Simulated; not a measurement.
# Cr2Ho2O8, a composed functional: a self-consistent calculation at fixed positions

Program: an electronic-structure code (development build), plane waves with its own PAW datasets. The cell matches entry 1528417 of the Crystallography Open Database, at 1.001 times its volume per atom.

## Input

Lengths are in Å, energies in eV and positions fractional. Keys for the starting density, mixing and convergence are left out.

```yaml
crystal:
  lattice:
    - [-2.50147877, 2.50147877, 5.63461632]
    - [2.50147877, -2.50147877, 5.63461632]
    - [2.50147877, 2.50147877, -5.63461632]
  atoms:
    - { symbol: Cr, position: [0.375, 0.125, 0.25] }
    - { symbol: Cr, position: [0.625, 0.875, 0.75] }
    - { symbol: Ho, position: [0.875, 0.625, 0.25] }
    - { symbol: Ho, position: [0.125, 0.375, 0.75] }
    - { symbol: O, position: [0.2091, 0.3437, 0.1494] }
    - { symbol: O, position: [0.8437, 0.1943, 0.1346] }
    - { symbol: O, position: [0.6943, 0.0597, 0.3506] }
    - { symbol: O, position: [0.5597, 0.7091, 0.3654] }
    - { symbol: O, position: [0.7909, 0.6563, 0.8506] }
    - { symbol: O, position: [0.1563, 0.8057, 0.8654] }
    - { symbol: O, position: [0.3057, 0.9403, 0.6494] }
    - { symbol: O, position: [0.4403, 0.2909, 0.6346] }
kpoints:
  mp_grid: { grid: [4, 4, 5], shift: [0.0, 0.0, 0.0] }
magnetization:
  spin_polarized: false
scf:
  occupations: { method: gaussian, width: 0.0511 }
  lower_state_search: "off"
hamiltonian:
  pseudopotentials: { kind: paw }
  xc: { exchange: b88, correlation: lyp }
basis:
  ecutwfc: 420
```

## Result

- Free energy: -34012.8226 eV per cell, -2834.4019 eV per atom (its zero depends on the PAW datasets)
- Energy extrapolated to zero smearing: -34012.7691 eV per cell
- Valence electrons: 118
- k-points at the start of the run: 42
- Spin: not polarised

Electrons near each atom are the smooth valence density's integral over a sphere (radii in Å: Cr 1.40, Ho 1.40, O 0.95). The spheres may overlap, only waves up to 11 Å⁻¹ are summed, and the values aren't ionic charges.

| Atom | Electrons |
|---|---|
| Cr 1 | 16.80 |
| Cr 2 | 16.80 |
| Ho 3 | 18.94 |
| Ho 4 | 18.94 |
| O 5 | 5.78 |
| O 6 | 5.78 |
| O 7 | 5.78 |
| O 8 | 5.78 |
| O 9 | 5.78 |
| O 10 | 5.78 |
| O 11 | 5.78 |
| O 12 | 5.78 |

Long-wave Fourier components of the smooth valence density, as its integral over the cell times exp(-iG·r), in electrons:

| h k l | d, Å | Re | Im |
|---|---|---|---|
| 0 1 0 | 4.573 | -2.82 | 0.00 |
| 0 1 -1 | 4.573 | -2.81 | 0.00 |
| 1 0 0 | 4.573 | 2.81 | 0.00 |
| 1 0 -1 | 4.573 | -2.82 | 0.00 |
| 1 2 -2 | 3.004 | 2.14 | 0.00 |
| 1 2 -1 | 3.004 | -2.17 | 0.00 |
| 2 1 -2 | 3.004 | -2.17 | 0.00 |
| 2 1 -1 | 3.004 | -2.14 | 0.00 |
| 0 2 -1 | 2.996 | 46.1 | 0.00 |
| 1 1 0 | 2.996 | -46.1 | 0.00 |
| 1 1 -2 | 2.996 | 46.1 | 0.00 |
| 2 0 -1 | 2.996 | -46.1 | 0.00 |
| 2 2 -2 | 2.817 | -31.6 | 0.00 |
| 1 -1 1 | 2.502 | -20.9 | 0.00 |

This state isn't known to be the ground state.
